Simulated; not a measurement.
# V4Si2O8, PBE +U: a self-consistent calculation at fixed positions

Program: an electronic-structure code (development build), plane waves with its own PAW datasets. The cell is a known structure type with other elements put in, at an estimated volume. It was generated, and needn't be a real material.

## Input

Lengths are in Å, energies in eV and positions fractional. Keys for the starting density, mixing and convergence are left out.

```yaml
crystal:
  lattice:
    - [0.0, 4.18575666, 4.18575666]
    - [4.18575666, 0.0, 4.18575666]
    - [4.18575666, 4.18575666, 0.0]
  atoms:
    - { symbol: V, position: [0.625, 0.625, 0.625], spin: 2.0 }
    - { symbol: V, position: [0.125, 0.625, 0.625], spin: 2.0 }
    - { symbol: V, position: [0.625, 0.625, 0.125], spin: 2.0 }
    - { symbol: V, position: [0.625, 0.125, 0.625], spin: 2.0 }
    - { symbol: Si, position: [0.0, 0.0, 0.0] }
    - { symbol: Si, position: [0.25, 0.25, 0.25] }
    - { symbol: O, position: [0.3658, 0.3658, 0.3658] }
    - { symbol: O, position: [0.3474, 0.8842, 0.8842] }
    - { symbol: O, position: [0.3658, 0.3658, 0.9026] }
    - { symbol: O, position: [0.8842, 0.3474, 0.8842] }
    - { symbol: O, position: [0.9026, 0.3658, 0.3658] }
    - { symbol: O, position: [0.8842, 0.8842, 0.8842] }
    - { symbol: O, position: [0.3658, 0.9026, 0.3658] }
    - { symbol: O, position: [0.8842, 0.8842, 0.3474] }
kpoints:
  mp_grid: { grid: [4, 4, 4], shift: [0.0, 0.0, 0.0] }
magnetization:
  spin_polarized: true
scf:
  occupations: { method: gaussian, width: 0.0491 }
hamiltonian:
  pseudopotentials: { kind: paw }
  xc: pbe
  hubbard:
    projectors: all-electron-ortho-atomic
    sites: [{ species: V, l: d, u: 7.13, j: 0.62 }]
basis:
  ecutwfc: 420
```

## Result

- Free energy: -17463.0611 eV per cell, -1247.3615 eV per atom (its zero depends on the PAW datasets)
- Energy extrapolated to zero smearing: -17463.0611 eV per cell
- Valence electrons: 108
- k-points at the start of the run: 36 (the crystal's symmetry wasn't imposed)
- Spin: collinear
- Total spin moment of the cell: about 0.0 μB

Electrons near each atom are the smooth valence density's integral over a sphere (radii in Å: V 1.40, Si 1.40, O 0.95). The spheres may overlap, only waves up to 11 Å⁻¹ are summed, and the values aren't ionic charges. The spin moments are the program's own, from other spheres that don't overlap.

| Atom | Electrons | Spin moment, μB |
|---|---|---|
| V 1 | 12.20 | -2.28 |
| V 2 | 12.20 | -2.28 |
| V 3 | 12.20 | 2.28 |
| V 4 | 12.20 | 2.28 |
| Si 5 | 6.38 | 0.00 |
| Si 6 | 6.38 | 0.00 |
| O 7 | 5.86 | 0.00 |
| O 8 | 5.86 | 0.00 |
| O 9 | 5.86 | 0.00 |
| O 10 | 5.86 | 0.00 |
| O 11 | 5.86 | 0.00 |
| O 12 | 5.86 | 0.00 |
| O 13 | 5.86 | 0.00 |
| O 14 | 5.86 | 0.00 |

Long-wave Fourier components of the smooth valence density, as its integral over the cell times exp(-iG·r), in electrons:

| h k l | d, Å | Re | Im |
|---|---|---|---|
| 0 0 1 | 4.833 | -10.1 | 10.1 |
| 0 1 0 | 4.833 | -10.1 | 10.1 |
| 1 0 0 | 4.833 | -10.1 | 10.1 |
| 1 1 1 | 4.833 | -10.1 | -10.1 |
| 1 2 1 | 2.960 | 2.14 | 0.00 |
| 2 1 1 | 2.960 | 2.13 | 0.00 |
| 0 1 -1 | 2.960 | 2.13 | 0.00 |
| 1 0 -1 | 2.960 | 2.14 | 0.00 |
| 1 1 2 | 2.960 | 2.14 | 0.00 |
| 1 -1 0 | 2.960 | 2.14 | 0.00 |
| 0 1 2 | 2.524 | 11.5 | 11.5 |
| 0 2 1 | 2.524 | 11.5 | 11.5 |
| 1 0 2 | 2.524 | 11.5 | 11.5 |
| 1 1 -1 | 2.524 | 11.5 | -11.5 |

This state isn't known to be the ground state.
